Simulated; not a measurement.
# Si2Li2Ga2, PBE: a self-consistent calculation at fixed positions

Program: an electronic-structure code (development build), plane waves with its own PAW datasets. The cell is strained, with displaced atoms. It was generated, and needn't be a real material. It carries a charge of -1 e.

## Input

Lengths are in Å, energies in eV and positions fractional. Keys for the starting density, mixing and convergence are left out.

```yaml
crystal:
  lattice:
    - [-2.956782, 6.049951, 3.100609]
    - [3.012081, -0.012058, 3.180023]
    - [3.030375, 3.076948, -0.030351]
  atoms:
    - { symbol: Si, position: [0.239444, 0.718534, 0.509565], spin: 0.1667 }
    - { symbol: Si, position: [0.742516, 0.277621, 0.524011], spin: 0.1667 }
    - { symbol: Li, position: [0.990663, 0.94392, 0.030196], spin: 0.1667 }
    - { symbol: Li, position: [0.483328, 0.492014, 0.00043], spin: 0.1667 }
    - { symbol: Ga, position: [0.122348, 0.421918, 0.252047], spin: 0.1667 }
    - { symbol: Ga, position: [0.616865, 0.87259, 0.257797], spin: 0.1667 }
kpoints:
  mp_grid: { grid: [3, 5, 5], shift: [0.0, 0.0, 0.5] }
magnetization:
  spin_polarized: true
scf:
  occupations: { method: fermi_dirac, width: 0.0815 }
hamiltonian:
  pseudopotentials: { kind: paw }
  xc: pbe
basis:
  ecutwfc: 420
total_charge: -1.0
```

## Result

- Free energy: -9240.9381 eV per cell, -1540.1563 eV per atom (its zero depends on the PAW datasets)
- Energy extrapolated to zero smearing: -9240.9026 eV per cell
- Valence electrons: 41
- k-points at the start of the run: 38
- Spin: collinear, with every site's spin moment under 0.01 μB

Electrons near each atom are the smooth valence density's integral over a sphere (radii in Å: Si 1.40, Li 1.40, Ga 1.40). The spheres may overlap, only waves up to 11 Å⁻¹ are summed, and the values aren't ionic charges.

| Atom | Electrons |
|---|---|
| Si 1 | 3.24 |
| Si 2 | 3.19 |
| Li 3 | 2.80 |
| Li 4 | 2.79 |
| Ga 5 | 12.22 |
| Ga 6 | 12.13 |

Long-wave Fourier components of the smooth valence density, as the integral over the cell of the density times exp(-iG·r), in electrons:

| h k l | d, Å | Re | Im |
|---|---|---|---|
| 1 0 0 | 7.009 | -0.21 | -0.42 |
| 0 1 0 | 3.817 | -2.70 | 3.14 |
| 1 0 1 | 3.727 | -0.20 | -0.49 |
| 0 1 1 | 3.660 | 2.98 | 1.75 |
| 0 0 1 | 3.593 | 0.05 | -20.0 |
| 1 -1 0 | 3.563 | -2.65 | 18.6 |
| 1 1 1 | 3.548 | 3.50 | 20.2 |
| 2 0 0 | 3.504 | 2.10 | -19.3 |
| 1 1 0 | 3.175 | -12.4 | 3.20 |
| 2 0 1 | 3.053 | -12.5 | -0.40 |
| 1 -1 -1 | 3.007 | -12.0 | -3.49 |
| 1 0 -1 | 2.844 | 0.52 | -0.10 |
| 2 1 1 | 2.829 | 1.44 | -2.27 |
| 2 -1 0 | 2.778 | -1.54 | 0.43 |

This state isn't known to be the ground state.
